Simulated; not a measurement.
# ScSb, r2SCAN: a self-consistent calculation at fixed positions

Program: an electronic-structure code (development build), plane waves with its own PAW datasets. The cell is a known structure type with other elements put in, at an estimated volume. It was generated, and needn't be a real material.

## Input

Lengths are in Å, energies in eV and positions fractional. Keys for the starting density, mixing and convergence are left out.

```yaml
crystal:
  lattice:
    - [0.0, 2.933211, 2.933211]
    - [2.933211, 0.0, 2.933211]
    - [2.933211, 2.933211, 0.0]
  atoms:
    - { symbol: Sc, position: [0.0, 0.0, 0.0] }
    - { symbol: Sb, position: [0.5, 0.5, 0.5] }
kpoints:
  mp_grid: { grid: [5, 5, 5], shift: [0.0, 0.0, 0.0] }
magnetization:
  spin_polarized: false
scf:
  occupations: { method: gaussian, width: 0.0286 }
  lower_state_search: "off"
hamiltonian:
  pseudopotentials: { kind: paw }
  xc: r2scan
basis:
  ecutwfc: 500
```

## Result

- Free energy: -8641.9669 eV per cell, -4320.9834 eV per atom (its zero depends on the PAW datasets)
- Energy extrapolated to zero smearing: -8641.9665 eV per cell
- Valence electrons: 26
- k-points at the start of the run: 10
- Spin: not polarised

Electrons near each atom are the smooth valence density's integral over a sphere (radii in Å: Sc 1.40, Sb 1.40). The spheres may overlap, only waves up to 11 Å⁻¹ are summed, and the values aren't ionic charges.

| Atom | Electrons |
|---|---|
| Sc 1 | 9.44 |
| Sb 2 | 13.36 |

Long-wave Fourier components of the smooth valence density, as its integral over the cell times exp(-iG·r), in electrons:

| h k l | d, Å | Re | Im |
|---|---|---|---|
| 0 0 1 | 3.387 | -2.96 | 0.00 |
| 0 1 0 | 3.387 | -2.96 | 0.00 |
| 1 0 0 | 3.387 | -2.96 | 0.00 |
| 1 1 1 | 3.387 | -2.96 | 0.00 |
| 0 1 1 | 2.933 | 14.9 | 0.00 |
| 1 0 1 | 2.933 | 14.9 | 0.00 |
| 1 1 0 | 2.933 | 14.9 | 0.00 |
| 1 2 1 | 2.074 | 10.3 | 0.00 |
| 2 1 1 | 2.074 | 10.3 | 0.00 |
| 0 1 -1 | 2.074 | 10.3 | 0.00 |
| 1 0 -1 | 2.074 | 10.3 | 0.00 |
| 1 1 2 | 2.074 | 10.3 | 0.00 |
| 1 -1 0 | 2.074 | 10.3 | 0.00 |
| 0 1 2 | 1.769 | -1.53 | 0.00 |

This state isn't known to be the ground state.
